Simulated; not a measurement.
# Fe2Se8Lu4, PBE: a self-consistent calculation at fixed positions

Program: an electronic-structure code (development build), plane waves with its own PAW datasets. The cell is a slab in vacuum. It was generated, and needn't be a real material.

## Input

Lengths are in Å, energies in eV and positions fractional. Keys for the starting density, mixing and convergence are left out.

```yaml
crystal:
  lattice:
    - [8.100393, 0.0, 0.0]
    - [-4.03682, -7.032554, 0.0]
    - [0.0, 0.0, 19.132054]
  atoms:
    - { symbol: Fe, position: [0.865066, 0.20216, 0.17937] }
    - { symbol: Fe, position: [0.528912, 0.50485, 0.274182] }
    - { symbol: Se, position: [0.851185, 0.670378, 0.300257] }
    - { symbol: Se, position: [0.020887, 0.516079, 0.137066] }
    - { symbol: Se, position: [0.499099, 0.500841, 0.12417] }
    - { symbol: Se, position: [0.985345, 0.002817, 0.121676] }
    - { symbol: Se, position: [0.323893, 0.14883, 0.315182] }
    - { symbol: Se, position: [0.50812, 0.0079, 0.141393] }
    - { symbol: Se, position: [0.308019, 0.633582, 0.296392] }
    - { symbol: Se, position: [0.850231, 0.175469, 0.310643] }
    - { symbol: Lu, position: [0.817305, 0.654374, 0.02691] }
    - { symbol: Lu, position: [0.316656, 0.134964, 0.041735] }
    - { symbol: Lu, position: [0.148483, 0.814843, 0.219111] }
    - { symbol: Lu, position: [0.334158, 0.687302, 0.04794] }
kpoints:
  mp_grid: { grid: [3, 3, 1], shift: [0.5, 0.0, 0.0] }
magnetization:
  spin_polarized: false
scf:
  occupations: { method: fermi_dirac }
  lower_state_search: "off"
hamiltonian:
  pseudopotentials: { kind: paw }
  xc: pbe
basis:
  ecutwfc: 420
```

## Result

- Free energy: -111643.6687 eV per cell, -7974.5478 eV per atom (its zero depends on the PAW datasets)
- Energy extrapolated to zero smearing: -111643.2517 eV per cell
- Valence electrons: 260
- k-points at the start of the run: 5
- Spin: not polarised

Electrons near each atom are the smooth valence density's integral over a sphere (radii in Å: Fe 1.40, Se 1.40, Lu 1.40). The spheres may overlap, only waves up to 11 Å⁻¹ are summed, and the values aren't ionic charges.

| Atom | Electrons |
|---|---|
| Fe 1 | 15.34 |
| Fe 2 | 15.20 |
| Se 3 | 14.99 |
| Se 4 | 15.14 |
| Se 5 | 14.92 |
| Se 6 | 14.99 |
| Se 7 | 14.72 |
| Se 8 | 14.96 |
| Se 9 | 14.80 |
| Se 10 | 14.61 |
| Lu 11 | 22.57 |
| Lu 12 | 22.64 |
| Lu 13 | 22.87 |
| Lu 14 | 22.68 |

Long-wave Fourier components of the smooth valence density, as its integral over the cell times exp(-iG·r), in electrons:

| h k l | d, Å | Re | Im |
|---|---|---|---|
| 0 0 1 | 19.132 | 102 | -178 |
| 0 0 2 | 9.566 | -35.4 | -71.1 |
| 0 1 0 | 7.033 | -9.34 | 29.5 |
| 1 0 0 | 7.025 | 2.78 | -27.4 |
| 1 -1 0 | 7.014 | 2.40 | -29.4 |
| 0 1 1 | 6.601 | 11.6 | 27.1 |
| 0 1 -1 | 6.601 | -14.7 | 18.2 |
| 1 0 1 | 6.595 | -18.9 | -24.4 |
| 1 0 -1 | 6.595 | 12.7 | -8.01 |
| 1 -1 1 | 6.585 | -9.78 | -11.4 |
| 1 -1 -1 | 6.585 | 13.6 | -23.4 |
| 0 0 3 | 6.377 | 33.7 | -16.3 |
| 0 1 2 | 5.666 | 10.2 | -0.66 |
| 0 1 -2 | 5.666 | -10.9 | 14.9 |

This state isn't known to be the ground state.
